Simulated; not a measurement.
# OIH, PBE: a self-consistent calculation at fixed positions

Program: an electronic-structure code (development build), plane waves with its own PAW datasets. The system is an isolated atom, molecule or cluster in a periodic box.

## Input

Lengths are in Å, energies in eV and positions fractional. Keys for the starting density, mixing and convergence are left out.

```yaml
crystal:
  lattice:
    - [11.648029, 0.0, 0.0]
    - [0.0, 10.073279, 0.0]
    - [0.0, 0.0, 9.585442]
  atoms:
    - { symbol: O, position: [0.439684172, 0.542293062, 0.490158137] }
    - { symbol: I, position: [0.604172566, 0.473774762, 0.518998765] }
    - { symbol: H, position: [0.395827434, 0.457706938, 0.481001235] }
kpoints:
  mp_grid: { grid: [1, 1, 1], shift: [0.0, 0.0, 0.0] }
magnetization:
  spin_polarized: false
scf:
  occupations: { method: fermi_dirac }
  lower_state_search: "off"
hamiltonian:
  pseudopotentials: { kind: paw }
  xc: pbe
basis:
  ecutwfc: 420
```

## Result

- Free energy: -8094.4787 eV per cell, -2698.1596 eV per atom (its zero depends on the PAW datasets)
- Energy extrapolated to zero smearing: -8094.4786 eV per cell
- Valence electrons: 24
- k-points at the start of the run: 1
- Spin: not polarised

Electrons near each atom are the smooth valence density's integral over a sphere (radii in Å: O 0.95, I 1.40, H 0.66). The spheres may overlap, only waves up to 11 Å⁻¹ are summed, and the values aren't ionic charges.

| Atom | Electrons |
|---|---|
| O 1 | 5.70 |
| I 2 | 15.04 |
| H 3 | 0.98 |

Long-wave Fourier components of the smooth valence density, as its integral over the cell times exp(-iG·r), in electrons:

| h k l | d, Å | Re | Im |
|---|---|---|---|
| 1 0 0 | 11.648 | -19.2 | 7.19 |
| 0 1 0 | 10.073 | -22.4 | -1.19 |
| 0 0 1 | 9.585 | -22.5 | 1.43 |
| 1 1 0 | 7.619 | 19.9 | -5.98 |
| 1 -1 0 | 7.619 | 15.9 | -7.43 |
| 1 0 1 | 7.402 | 16.8 | -7.68 |
| 1 0 -1 | 7.402 | 19.4 | -5.58 |
| 0 1 1 | 6.944 | 21.4 | -0.27 |
| 0 1 -1 | 6.944 | 20.7 | 2.40 |
| 1 1 1 | 5.965 | -17.9 | 6.68 |
| 1 1 -1 | 5.965 | -19.7 | 4.45 |
| 1 -1 1 | 5.965 | -13.5 | 7.70 |
| 1 -1 -1 | 5.965 | -16.5 | 6.00 |
| 2 0 0 | 5.824 | 8.09 | -9.47 |

This state isn't known to be the ground state.
